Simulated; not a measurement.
# O8Na2Ag4Ge2, r2SCAN: a self-consistent calculation at fixed positions

Program: an electronic-structure code (development build), plane waves with its own PAW datasets. The cell is a known structure type with other elements put in, at an estimated volume. It was generated, and needn't be a real material.

## Input

Lengths are in Å, energies in eV and positions fractional. Keys for the starting density, mixing and convergence are left out.

```yaml
crystal:
  lattice:
    - [7.289708, 0.0, 0.0]
    - [0.0, 5.738341, 0.0]
    - [0.024154, 0.0, 5.626469]
  atoms:
    - { symbol: O, position: [0.265, 0.773, 0.337] }
    - { symbol: O, position: [0.765, 0.227, 0.837] }
    - { symbol: Na, position: [0.014, 0.189, 0.004] }
    - { symbol: Na, position: [0.514, 0.811, 0.504] }
    - { symbol: O, position: [0.737, 0.647, 0.427] }
    - { symbol: O, position: [0.237, 0.353, 0.927] }
    - { symbol: O, position: [0.537, 0.109, 0.391] }
    - { symbol: O, position: [0.037, 0.891, 0.891] }
    - { symbol: Ag, position: [0.75, 0.698, 0.0] }
    - { symbol: Ag, position: [0.25, 0.302, 0.5] }
    - { symbol: Ge, position: [0.261, 0.684, 0.001] }
    - { symbol: Ge, position: [0.761, 0.316, 0.501] }
    - { symbol: O, position: [0.927, 0.167, 0.334] }
    - { symbol: O, position: [0.427, 0.833, 0.834] }
    - { symbol: Ag, position: [0.501, 0.199, 0.012] }
    - { symbol: Ag, position: [0.001, 0.801, 0.512] }
kpoints:
  mp_grid: { grid: [3, 3, 3], shift: [0.5, 0.5, 0.5] }
magnetization:
  spin_polarized: false
scf:
  occupations: { method: fermi_dirac }
  lower_state_search: "off"
hamiltonian:
  pseudopotentials: { kind: paw }
  xc: r2scan
basis:
  ecutwfc: 500
```

## Result

- Free energy: -46536.3102 eV per cell, -2908.5194 eV per atom (its zero depends on the PAW datasets)
- Energy extrapolated to zero smearing: -46536.0942 eV per cell
- Valence electrons: 170
- k-points at the start of the run: 10
- Spin: not polarised

Electrons near each atom are the smooth valence density's integral over a sphere (radii in Å: O 0.95, Na 1.40, Ag 1.40, Ge 1.40). The spheres may overlap, only waves up to 11 Å⁻¹ are summed, and the values aren't ionic charges.

| Atom | Electrons |
|---|---|
| O 1 | 5.57 |
| O 2 | 5.57 |
| Na 3 | 9.59 |
| Na 4 | 9.59 |
| O 5 | 5.61 |
| O 6 | 5.61 |
| O 7 | 5.56 |
| O 8 | 5.56 |
| Ag 9 | 17.76 |
| Ag 10 | 17.76 |
| Ge 11 | 13.55 |
| Ge 12 | 13.55 |
| O 13 | 5.69 |
| O 14 | 5.69 |
| Ag 15 | 17.97 |
| Ag 16 | 17.97 |

Long-wave Fourier components of the smooth valence density, as its integral over the cell times exp(-iG·r), in electrons:

| h k l | d, Å | Re | Im |
|---|---|---|---|
| 0 1 0 | 5.738 | 5.32 | 0.00 |
| 1 1 0 | 4.509 | -2.15 | 10.4 |
| 1 -1 0 | 4.509 | 2.15 | -10.4 |
| 1 0 1 | 4.463 | -11.5 | 0.61 |
| 1 0 -1 | 4.445 | -13.8 | -2.31 |
| 0 1 1 | 4.018 | -1.92 | 3.03 |
| 0 1 -1 | 4.018 | 1.92 | 3.03 |
| 2 0 0 | 3.645 | -11.2 | 3.75 |
| 1 1 1 | 3.523 | -0.44 | 3.69 |
| 1 -1 1 | 3.523 | -0.44 | 3.69 |
| 1 1 -1 | 3.514 | 1.08 | 1.07 |
| 1 -1 -1 | 3.514 | 1.08 | 1.07 |
| 2 1 0 | 3.077 | 42.3 | -0.40 |
| 2 -1 0 | 3.077 | 42.3 | -0.40 |

This state isn't known to be the ground state.
